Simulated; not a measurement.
# Ga2F6, PBEsol: a self-consistent calculation at fixed positions

Program: an electronic-structure code (development build), plane waves with its own PAW datasets. The cell is strained, with displaced atoms. It was generated, and needn't be a real material.

## Input

Lengths are in Å, energies in eV and positions fractional. Keys for the starting density, mixing and convergence are left out.

```yaml
crystal:
  lattice:
    - [5.040331, 0.026552, 0.057905]
    - [-2.497171, 4.381653, 0.017425]
    - [-2.462475, 1.497966, 4.375146]
  atoms:
    - { symbol: Ga, position: [0.037128, 0.039791, 0.026394] }
    - { symbol: Ga, position: [0.493358, 0.538394, 0.462781] }
    - { symbol: F, position: [0.138931, 0.604146, 0.282748] }
    - { symbol: F, position: [0.306223, 0.243995, 0.263396] }
    - { symbol: F, position: [0.745075, 0.899593, 0.233588] }
    - { symbol: F, position: [0.877031, 0.361533, 0.739215] }
    - { symbol: F, position: [0.663981, 0.803027, 0.768094] }
    - { symbol: F, position: [0.240151, 0.161094, 0.729557] }
kpoints:
  mp_grid: { grid: [4, 4, 4], shift: [0.5, 0.5, 0.0] }
magnetization:
  spin_polarized: false
scf:
  occupations: { method: cold, width: 0.272 }
  lower_state_search: "off"
hamiltonian:
  pseudopotentials: { kind: paw }
  xc: pbesol
basis:
  ecutwfc: 420
```

## Result

- Free energy: -12291.4122 eV per cell, -1536.4265 eV per atom (its zero depends on the PAW datasets)
- Energy extrapolated to zero smearing: -12291.4122 eV per cell
- Valence electrons: 68
- k-points at the start of the run: 32
- Spin: not polarised

Electrons near each atom are the smooth valence density's integral over a sphere (radii in Å: Ga 1.40, F 0.96). The spheres may overlap, only waves up to 11 Å⁻¹ are summed, and the values aren't ionic charges.

| Atom | Electrons |
|---|---|
| Ga 1 | 13.67 |
| Ga 2 | 13.27 |
| F 3 | 6.78 |
| F 4 | 6.87 |
| F 5 | 6.75 |
| F 6 | 6.73 |
| F 7 | 6.69 |
| F 8 | 6.72 |

Long-wave Fourier components of the smooth valence density, as its integral over the cell times exp(-iG·r), in electrons:

| h k l | d, Å | Re | Im |
|---|---|---|---|
| 0 0 1 | 4.387 | -1.53 | -3.84 |
| 1 0 0 | 4.203 | 3.06 | -3.66 |
| 0 1 0 | 4.142 | 1.63 | -2.98 |
| 1 -1 -1 | 4.121 | -0.51 | 2.69 |
| 0 1 1 | 3.690 | 25.2 | -1.39 |
| 1 -1 0 | 3.646 | 25.1 | 9.17 |
| 1 0 -1 | 3.602 | 25.1 | 0.52 |
| 1 0 1 | 2.672 | 8.24 | 1.75 |
| 1 -1 -2 | 2.613 | 11.3 | -2.30 |
| 0 1 -1 | 2.608 | 12.6 | -3.79 |
| 1 1 0 | 2.544 | -1.18 | -3.86 |
| 1 -2 -1 | 2.521 | 2.93 | 4.37 |
| 2 -1 -1 | 2.520 | 6.53 | 1.96 |
| 0 1 2 | 2.279 | -4.62 | -5.69 |

This state isn't known to be the ground state.
